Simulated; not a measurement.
# La2Sn4Ag4, a composed functional: a self-consistent calculation at fixed positions

Program: an electronic-structure code (development build), plane waves with its own PAW datasets. The cell is disordered. It was generated, and needn't be a real material.

## Input

Lengths are in Å, energies in eV and positions fractional. Keys for the starting density, mixing and convergence are left out.

```yaml
crystal:
  lattice:
    - [5.698823, -0.716904, -1.02296]
    - [3.819997, 6.00964, 0.568618]
    - [0.135724, 0.43784, 7.365901]
  atoms:
    - { symbol: La, position: [0.634533, 0.595511, 0.915048] }
    - { symbol: La, position: [0.861475, 0.160923, 0.680902] }
    - { symbol: Sn, position: [0.7188, 0.916448, 0.21882] }
    - { symbol: Sn, position: [0.419505, 0.010981, 0.587919] }
    - { symbol: Sn, position: [0.082814, 0.744759, 0.013161] }
    - { symbol: Sn, position: [0.246127, 0.773931, 0.382698] }
    - { symbol: Ag, position: [0.493718, 0.375325, 0.264108] }
    - { symbol: Ag, position: [0.219611, 0.218414, 0.023348] }
    - { symbol: Ag, position: [0.91949, 0.65202, 0.584808] }
    - { symbol: Ag, position: [0.022491, 0.373182, 0.332204] }
kpoints:
  mp_grid: { grid: [4, 3, 3], shift: [0.0, 0.5, 0.5] }
magnetization:
  spin_polarized: false
scf:
  occupations: { method: fermi_dirac, width: 0.0987 }
  lower_state_search: "off"
hamiltonian:
  pseudopotentials: { kind: paw }
  xc:
    exchange: { pbe: { weight: 1.0, kappa: 0.624, mu: 0.2212 } }
    correlation: pbesol
basis:
  ecutwfc: 420
```

## Result

- Free energy: -67021.8237 eV per cell, -6702.1824 eV per atom (its zero depends on the PAW datasets)
- Energy extrapolated to zero smearing: -67021.7258 eV per cell
- Valence electrons: 154
- k-points at the start of the run: 19
- Spin: not polarised

Electrons near each atom are the smooth valence density's integral over a sphere (radii in Å: La 1.40, Sn 1.40, Ag 1.40). The spheres may overlap, only waves up to 11 Å⁻¹ are summed, and the values aren't ionic charges.

| Atom | Electrons |
|---|---|
| La 1 | 8.23 |
| La 2 | 8.21 |
| Sn 3 | 12.29 |
| Sn 4 | 12.36 |
| Sn 5 | 12.40 |
| Sn 6 | 12.31 |
| Ag 7 | 18.07 |
| Ag 8 | 18.02 |
| Ag 9 | 18.04 |
| Ag 10 | 18.05 |

Long-wave Fourier components of the smooth valence density, as its integral over the cell times exp(-iG·r), in electrons:

| h k l | d, Å | Re | Im |
|---|---|---|---|
| 0 0 1 | 7.088 | -9.05 | -28.9 |
| 0 1 0 | 6.359 | -9.17 | -0.23 |
| 0 1 1 | 5.383 | -11.3 | 2.62 |
| 1 1 0 | 5.310 | -24.9 | 6.70 |
| 1 0 0 | 5.173 | 15.2 | -11.3 |
| 1 0 -1 | 4.769 | 6.47 | -16.2 |
| 1 1 -1 | 4.377 | -7.93 | 6.83 |
| 0 1 -1 | 4.274 | 15.2 | -20.8 |
| 1 1 1 | 4.133 | 17.2 | -2.01 |
| 1 0 1 | 3.764 | -12.4 | -3.21 |
| 0 0 2 | 3.544 | 4.15 | -5.43 |
| 1 2 0 | 3.471 | -21.9 | 10.2 |
| 0 1 2 | 3.448 | 10.5 | -2.59 |
| 1 -1 -1 | 3.426 | 18.7 | 8.67 |

This state isn't known to be the ground state.
